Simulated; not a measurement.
# Nb6Tl2, RPBE +U: a self-consistent calculation at fixed positions

Program: an electronic-structure code (development build), plane waves with its own PAW datasets. The cell is a known structure type with other elements put in, at an estimated volume. It was generated, and needn't be a real material.

## Input

Lengths are in Å, energies in eV and positions fractional. Keys for the starting density, mixing and convergence are left out.

```yaml
crystal:
  lattice:
    - [5.30668529, 0.0, 0.0]
    - [0.0, 5.30668529, 0.0]
    - [0.0, 0.0, 5.30668529]
  atoms:
    - { symbol: Nb, position: [0.25, 0.0, 0.5], spin: 1, spin_axis: [0.80846, -0.57091, -0.14303] }
    - { symbol: Nb, position: [0.5, 0.75, 0.0], spin: 1, spin_axis: [0.57743, -0.80855, -0.1132] }
    - { symbol: Nb, position: [0.75, 0.0, 0.5], spin: 1, spin_axis: [-0.27814, 0.78519, -0.55328] }
    - { symbol: Nb, position: [0.5, 0.25, 0.0], spin: 1, spin_axis: [0.87268, -0.09489, 0.47897] }
    - { symbol: Nb, position: [0.0, 0.5, 0.75], spin: 1, spin_axis: [-0.29275, 0.24767, 0.92356] }
    - { symbol: Nb, position: [0.0, 0.5, 0.25], spin: 1, spin_axis: [0.70844, 0.658, -0.25526] }
    - { symbol: Tl, position: [0.0, 0.0, 0.0] }
    - { symbol: Tl, position: [0.5, 0.5, 0.5] }
kpoints:
  mp_grid: { grid: [4, 4, 4], shift: [0.0, 0.0, 0.0] }
magnetization:
  noncollinear: true
  spin_orbit: false
scf:
  occupations: { method: fermi_dirac }
hamiltonian:
  pseudopotentials: { kind: paw }
  xc: rpbe
  hubbard:
    projectors: all-electron-ortho-atomic
    sites: [{ species: Nb, l: d, u_eff: 0.68 }]
basis:
  ecutwfc: 420
```

## Result

- Free energy: -50266.5078 eV per cell, -6283.3135 eV per atom (its zero depends on the PAW datasets)
- Energy extrapolated to zero smearing: -50266.3325 eV per cell
- Valence electrons: 104
- k-points at the start of the run: 64
- Spin: spinor wavefunctions, with every site's spin moment under 0.01 μB

Electrons near each atom are the smooth valence density's integral over a sphere (radii in Å: Nb 1.40, Tl 1.40). The spheres may overlap, only waves up to 11 Å⁻¹ are summed, and the values aren't ionic charges.

| Atom | Electrons |
|---|---|
| Nb 1 | 11.40 |
| Nb 2 | 11.40 |
| Nb 3 | 11.40 |
| Nb 4 | 11.40 |
| Nb 5 | 11.40 |
| Nb 6 | 11.40 |
| Tl 7 | 11.69 |
| Tl 8 | 11.69 |

Eigenvalues of the Hubbard occupation matrices (spin and orbital together):

- Nb 1 4d: 0.38 0.38 0.41 0.41 0.41 0.41 0.48 0.48 0.49 0.49
- Nb 2 4d: 0.38 0.38 0.41 0.41 0.41 0.41 0.48 0.48 0.49 0.49
- Nb 3 4d: 0.38 0.38 0.41 0.41 0.41 0.41 0.48 0.48 0.49 0.49
- Nb 4 4d: 0.38 0.38 0.41 0.41 0.41 0.41 0.48 0.48 0.49 0.49
- Nb 5 4d: 0.38 0.38 0.41 0.41 0.41 0.41 0.48 0.48 0.49 0.49
- Nb 6 4d: 0.38 0.38 0.41 0.41 0.41 0.41 0.48 0.48 0.49 0.49

Long-wave Fourier components of the smooth valence density, as its integral over the cell times exp(-iG·r), in electrons:

| h k l | d, Å | Re | Im |
|---|---|---|---|
| 0 1 1 | 3.752 | 0.14 | 0.00 |
| 0 1 -1 | 3.752 | 0.14 | 0.00 |
| 1 0 1 | 3.752 | 0.14 | 0.00 |
| 1 0 -1 | 3.752 | 0.14 | 0.00 |
| 1 1 0 | 3.752 | 0.14 | 0.00 |
| 1 -1 0 | 3.752 | 0.14 | 0.00 |
| 0 0 2 | 2.653 | 23.6 | 0.00 |
| 0 2 0 | 2.653 | 23.6 | 0.00 |
| 2 0 0 | 2.653 | 23.6 | 0.00 |
| 0 1 2 | 2.373 | 19.7 | 0.00 |
| 0 1 -2 | 2.373 | 19.7 | 0.00 |
| 0 2 1 | 2.373 | -19.7 | 0.00 |
| 0 2 -1 | 2.373 | -19.7 | 0.00 |
| 1 0 2 | 2.373 | -19.7 | 0.00 |

This state isn't known to be the ground state.
